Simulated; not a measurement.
# O10Na2H4, r2SCAN: a self-consistent calculation at fixed positions

Program: an electronic-structure code (development build), plane waves with its own PAW datasets. The cell is a known structure type with other elements put in, at an estimated volume. It was generated, and needn't be a real material.

## Input

Lengths are in Å, energies in eV and positions fractional. Keys for the starting density, mixing and convergence are left out.

```yaml
crystal:
  lattice:
    - [10.600837, 0.0, 0.0]
    - [0.0, 3.391881, 0.0]
    - [0.0, 0.0, 4.395604]
  atoms:
    - { symbol: O, position: [0.25, 0.25, 0.987] }
    - { symbol: O, position: [0.75, 0.75, 0.013] }
    - { symbol: O, position: [0.9259, 0.25, 0.014] }
    - { symbol: O, position: [0.5741, 0.25, 0.014] }
    - { symbol: O, position: [0.4259, 0.75, 0.986] }
    - { symbol: O, position: [0.0741, 0.75, 0.986] }
    - { symbol: Na, position: [0.75, 0.25, 0.36] }
    - { symbol: Na, position: [0.25, 0.75, 0.64] }
    - { symbol: H, position: [0.0983, 0.25, 0.1111] }
    - { symbol: H, position: [0.4017, 0.25, 0.1111] }
    - { symbol: H, position: [0.5983, 0.75, 0.8889] }
    - { symbol: H, position: [0.9017, 0.75, 0.8889] }
    - { symbol: O, position: [0.1116, 0.25, 0.458] }
    - { symbol: O, position: [0.3884, 0.25, 0.458] }
    - { symbol: O, position: [0.6116, 0.75, 0.542] }
    - { symbol: O, position: [0.8884, 0.75, 0.542] }
kpoints:
  mp_grid: { grid: [2, 5, 4], shift: [0.5, 0.5, 0.0] }
magnetization:
  spin_polarized: false
scf:
  occupations: { method: fermi_dirac, width: 0.0693 }
  lower_state_search: "off"
hamiltonian:
  pseudopotentials: { kind: paw }
  xc: r2scan
basis:
  ecutwfc: 500
```

## Result

- Free energy: -8681.2174 eV per cell, -542.5761 eV per atom (its zero depends on the PAW datasets)
- Energy extrapolated to zero smearing: -8681.0067 eV per cell
- Valence electrons: 82
- k-points at the start of the run: 9
- Spin: not polarised

Electrons near each atom are the smooth valence density's integral over a sphere (radii in Å: O 0.95, Na 1.40, H 0.66). The spheres may overlap, only waves up to 11 Å⁻¹ are summed, and the values aren't ionic charges.

| Atom | Electrons |
|---|---|
| O 1 | 5.26 |
| O 2 | 5.26 |
| O 3 | 5.18 |
| O 4 | 5.18 |
| O 5 | 5.18 |
| O 6 | 5.18 |
| Na 7 | 8.52 |
| Na 8 | 8.52 |
| H 9 | 0.40 |
| H 10 | 0.40 |
| H 11 | 0.40 |
| H 12 | 0.40 |
| O 13 | 5.22 |
| O 14 | 5.22 |
| O 15 | 5.22 |
| O 16 | 5.22 |

Long-wave Fourier components of the smooth valence density, as its integral over the cell times exp(-iG·r), in electrons:

| h k l | d, Å | Re | Im |
|---|---|---|---|
| 2 0 0 | 5.300 | -9.12 | 0.00 |
| 0 0 1 | 4.396 | 2.90 | 0.00 |
| 1 0 1 | 4.060 | 8.75 | 0.00 |
| 1 0 -1 | 4.060 | -8.75 | 0.00 |
| 2 0 1 | 3.384 | 7.99 | 0.00 |
| 2 0 -1 | 3.384 | 7.99 | 0.00 |
| 1 1 0 | 3.231 | 0.09 | 0.00 |
| 1 -1 0 | 3.231 | -0.09 | 0.00 |
| 3 0 1 | 2.754 | -14.0 | 0.00 |
| 3 0 -1 | 2.754 | 14.0 | 0.00 |
| 0 1 1 | 2.685 | -15.7 | 0.00 |
| 0 1 -1 | 2.685 | 15.7 | 0.00 |
| 4 0 0 | 2.650 | -0.06 | 0.00 |
| 1 1 1 | 2.603 | 0.12 | 0.00 |

This state isn't known to be the ground state.
